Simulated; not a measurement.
# NaBiCs2Cl6, r2SCAN: a self-consistent calculation at fixed positions

Program: an electronic-structure code (development build), plane waves with its own PAW datasets. The cell is a slab in vacuum. It was generated, and needn't be a real material.

## Input

Lengths are in Å, energies in eV and positions fractional. Keys for the starting density, mixing and convergence are left out.

```yaml
crystal:
  lattice:
    - [7.958329, 0.0, 0.0]
    - [-4.016107, -6.784739, 0.0]
    - [0.0, 0.0, 21.83203187]
  atoms:
    - { symbol: Na, position: [0.688871, 0.275739, 0.61066382] }
    - { symbol: Bi, position: [0.364502, 0.591658, 0.46264409] }
    - { symbol: Cs, position: [0.024348, 0.913989, 0.54610837] }
    - { symbol: Cs, position: [0.69834, 0.292993, 0.38933619] }
    - { symbol: Cl, position: [0.195881, 0.755417, 0.39757949] }
    - { symbol: Cl, position: [0.687514, 0.760539, 0.39102521] }
    - { symbol: Cl, position: [0.549496, 0.447833, 0.54577731] }
    - { symbol: Cl, position: [0.052671, 0.469639, 0.54019249] }
    - { symbol: Cl, position: [0.210148, 0.292603, 0.3992441] }
    - { symbol: Cl, position: [0.544207, 0.948946, 0.53176247] }
kpoints:
  mp_grid: { grid: [3, 3, 1], shift: [0.0, 0.5, 0.0] }
magnetization:
  spin_polarized: false
scf:
  occupations: { method: fermi_dirac, width: 0.0977 }
  lower_state_search: "off"
hamiltonian:
  pseudopotentials: { kind: paw }
  xc: r2scan
efield:
  axis: 3
  dipole_correction: true
basis:
  ecutwfc: 500
```

## Result

- Free energy: -31789.1805 eV per cell, -3178.9180 eV per atom (its zero depends on the PAW datasets)
- Energy extrapolated to zero smearing: -31789.1805 eV per cell
- Valence electrons: 84
- k-points at the start of the run: 5
- Spin: not polarised

Electrons near each atom are the smooth valence density's integral over a sphere (radii in Å: Na 1.40, Bi 1.40, Cs 1.40, Cl 1.28). The spheres may overlap, only waves up to 11 Å⁻¹ are summed, and the values aren't ionic charges.

| Atom | Electrons |
|---|---|
| Na 1 | 8.18 |
| Bi 2 | 12.58 |
| Cs 3 | 6.66 |
| Cs 4 | 6.66 |
| Cl 5 | 6.18 |
| Cl 6 | 6.18 |
| Cl 7 | 6.22 |
| Cl 8 | 6.22 |
| Cl 9 | 6.24 |
| Cl 10 | 6.21 |

Long-wave Fourier components of the smooth valence density, as the integral over the cell of the density times exp(-iG·r), in electrons:

| h k l | d, Å | Re | Im |
|---|---|---|---|
| 0 0 1 | 21.832 | -73.1 | -8.59 |
| 0 0 2 | 10.916 | 45.5 | 11.4 |
| 0 0 3 | 7.277 | -13.9 | -6.49 |
| 1 -1 0 | 6.881 | -5.87 | 6.72 |
| 1 0 0 | 6.848 | -11.7 | -1.18 |
| 0 1 0 | 6.785 | -15.1 | 1.29 |
| 1 -1 1 | 6.563 | 10.4 | -11.4 |
| 1 -1 -1 | 6.563 | -1.71 | -3.54 |
| 1 0 1 | 6.535 | 4.14 | 4.14 |
| 1 0 -1 | 6.535 | 16.8 | 1.81 |
| 0 1 1 | 6.479 | 19.8 | 0.16 |
| 0 1 -1 | 6.479 | 7.51 | -5.60 |
| 1 -1 2 | 5.821 | -11.2 | 15.5 |
| 1 -1 -2 | 5.821 | 9.83 | 2.99 |

This state isn't known to be the ground state.
